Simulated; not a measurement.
# S8Yb4Cd2, PBE: a self-consistent calculation at fixed positions

Program: an electronic-structure code (development build), plane waves with its own PAW datasets. The cell is disordered. It was generated, and needn't be a real material.

## Input

Lengths are in Å, energies in eV and positions fractional. Keys for the starting density, mixing and convergence are left out.

```yaml
crystal:
  lattice:
    - [6.071219, 0.363027, 0.553892]
    - [-0.220224, 7.392131, 1.954399]
    - [-0.674185, 0.59273, 8.31911]
  atoms:
    - { symbol: S, position: [0.939792, 0.309069, 0.675126] }
    - { symbol: S, position: [0.436056, 0.242023, 0.818217] }
    - { symbol: S, position: [0.107726, 0.692999, 0.623922] }
    - { symbol: S, position: [0.314439, 0.966853, 0.359983] }
    - { symbol: S, position: [0.688978, 0.066226, 0.645847] }
    - { symbol: S, position: [0.652108, 0.300031, 0.350576] }
    - { symbol: S, position: [0.154172, 0.047327, 0.612116] }
    - { symbol: S, position: [0.792012, 0.653778, 0.817141] }
    - { symbol: Yb, position: [0.022151, 0.288369, 0.037997] }
    - { symbol: Yb, position: [0.560005, 0.589402, 0.526361] }
    - { symbol: Yb, position: [0.714409, 0.902542, 0.029564] }
    - { symbol: Yb, position: [0.068419, 0.551615, 0.318261] }
    - { symbol: Cd, position: [0.462371, 0.520884, 0.047068] }
    - { symbol: Cd, position: [0.859186, 0.959472, 0.382907] }
kpoints:
  mp_grid: { grid: [3, 3, 3], shift: [0.0, 0.5, 0.5] }
magnetization:
  spin_polarized: false
scf:
  occupations: { method: gaussian, width: 0.046 }
  lower_state_search: "off"
hamiltonian:
  pseudopotentials: { kind: paw }
  xc: pbe
basis:
  ecutwfc: 420
```

## Result

- Free energy: -78908.6192 eV per cell, -5636.3299 eV per atom (its zero depends on the PAW datasets)
- Energy extrapolated to zero smearing: -78908.6138 eV per cell
- Valence electrons: 184
- k-points at the start of the run: 14
- Spin: not polarised

Electrons near each atom are the smooth valence density's integral over a sphere (radii in Å: S 1.32, Yb 1.40, Cd 1.40). The spheres may overlap, only waves up to 11 Å⁻¹ are summed, and the values aren't ionic charges.

| Atom | Electrons |
|---|---|
| S 1 | 5.12 |
| S 2 | 5.10 |
| S 3 | 5.12 |
| S 4 | 5.10 |
| S 5 | 5.06 |
| S 6 | 5.16 |
| S 7 | 4.99 |
| S 8 | 5.19 |
| Yb 9 | 21.91 |
| Yb 10 | 21.92 |
| Yb 11 | 21.93 |
| Yb 12 | 21.95 |
| Cd 13 | 18.65 |
| Cd 14 | 18.72 |

Long-wave Fourier components of the smooth valence density, as its integral over the cell times exp(-iG·r), in electrons:

| h k l | d, Å | Re | Im |
|---|---|---|---|
| 0 0 1 | 7.914 | 0.66 | -26.4 |
| 0 1 0 | 7.226 | -20.4 | 8.61 |
| 0 1 1 | 6.486 | 7.65 | -14.7 |
| 1 0 0 | 6.099 | 11.0 | 28.0 |
| 1 0 -1 | 4.837 | -0.51 | 21.2 |
| 1 0 1 | 4.824 | -2.69 | -16.8 |
| 1 1 0 | 4.780 | -1.33 | 8.91 |
| 0 1 -1 | 4.639 | -4.50 | -24.7 |
| 1 -1 0 | 4.550 | 27.0 | 46.3 |
| 1 1 1 | 4.541 | -3.17 | 2.32 |
| 1 -1 -1 | 4.351 | -9.63 | 23.2 |
| 0 1 2 | 4.072 | -10.4 | 14.0 |
| 0 0 2 | 3.957 | 44.6 | -1.23 |
| 0 2 1 | 3.783 | -11.7 | 9.19 |

This state isn't known to be the ground state.
